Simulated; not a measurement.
# Pb4Fe3O8Cl, r2SCAN: a self-consistent calculation at fixed positions

Program: an electronic-structure code (development build), plane waves with its own PAW datasets. The cell is strained, with displaced atoms. It was generated, and needn't be a real material.

## Input

Lengths are in Å, energies in eV and positions fractional. Keys for the starting density, mixing and convergence are left out.

```yaml
crystal:
  lattice:
    - [3.877231, -0.037084, -0.005594]
    - [-0.037084, 3.847701, 0.054734]
    - [-0.021849, 0.213771, 14.826039]
  atoms:
    - { symbol: Pb, position: [0.903959, 0.032079, 0.001895] }
    - { symbol: Pb, position: [0.999906, 0.030832, 0.239261] }
    - { symbol: Pb, position: [0.010788, 0.988328, 0.490453] }
    - { symbol: Pb, position: [0.000817, 0.9634, 0.744668] }
    - { symbol: Fe, position: [0.543196, 0.463472, 0.372687] }
    - { symbol: Fe, position: [0.533396, 0.513499, 0.609408] }
    - { symbol: Fe, position: [0.52614, 0.5131, 0.88529] }
    - { symbol: O, position: [0.515533, 0.98322, 0.344212] }
    - { symbol: O, position: [0.968202, 0.474397, 0.353786] }
    - { symbol: O, position: [0.413324, 0.492225, 0.473611] }
    - { symbol: O, position: [0.577783, 0.003175, 0.615795] }
    - { symbol: O, position: [0.041154, 0.498143, 0.606242] }
    - { symbol: O, position: [0.490087, 0.491663, 0.747076] }
    - { symbol: O, position: [0.520233, 0.994399, 0.908609] }
    - { symbol: O, position: [0.002932, 0.466756, 0.929447] }
    - { symbol: Cl, position: [0.460699, 0.465136, 0.118486] }
kpoints:
  mp_grid: { grid: [5, 5, 2], shift: [0.0, 0.0, 0.5] }
magnetization:
  spin_polarized: false
scf:
  occupations: { method: fermi_dirac, width: 0.0312 }
  lower_state_search: "off"
hamiltonian:
  pseudopotentials: { kind: paw }
  xc: r2scan
basis:
  ecutwfc: 500
```

## Result

- Free energy: -66766.2714 eV per cell, -4172.8920 eV per atom (its zero depends on the PAW datasets)
- Energy extrapolated to zero smearing: -66766.2463 eV per cell
- Valence electrons: 159
- k-points at the start of the run: 25
- Spin: not polarised

Electrons near each atom are the smooth valence density's integral over a sphere (radii in Å: Pb 1.40, Fe 1.40, O 0.95, Cl 1.28). The spheres may overlap, only waves up to 11 Å⁻¹ are summed, and the values aren't ionic charges.

| Atom | Electrons |
|---|---|
| Pb 1 | 12.32 |
| Pb 2 | 11.84 |
| Pb 3 | 11.86 |
| Pb 4 | 11.76 |
| Fe 5 | 17.81 |
| Fe 6 | 16.41 |
| Fe 7 | 16.01 |
| O 8 | 5.67 |
| O 9 | 5.77 |
| O 10 | 5.86 |
| O 11 | 5.69 |
| O 12 | 5.69 |
| O 13 | 5.59 |
| O 14 | 5.77 |
| O 15 | 5.75 |
| Cl 16 | 6.24 |

Long-wave Fourier components of the smooth valence density, as its integral over the cell times exp(-iG·r), in electrons:

| h k l | d, Å | Re | Im |
|---|---|---|---|
| 0 0 1 | 14.822 | -17.4 | 12.2 |
| 0 0 2 | 7.411 | 8.99 | 18.4 |
| 0 0 3 | 4.941 | 16.5 | 16.2 |
| 1 0 0 | 3.877 | -15.4 | 11.8 |
| 0 1 0 | 3.846 | -15.9 | -4.38 |
| 1 0 -1 | 3.753 | 9.44 | 13.1 |
| 0 1 1 | 3.749 | 3.67 | -10.4 |
| 1 0 1 | 3.748 | 6.88 | -6.19 |
| 0 0 4 | 3.705 | -18.3 | 4.71 |
| 0 1 -1 | 3.697 | 18.2 | 7.17 |
| 0 1 2 | 3.454 | -2.97 | -11.3 |
| 1 0 -2 | 3.439 | 1.63 | 13.3 |
| 1 0 2 | 3.432 | -5.49 | -8.26 |
| 0 1 -2 | 3.374 | -7.89 | 8.12 |

This state isn't known to be the ground state.
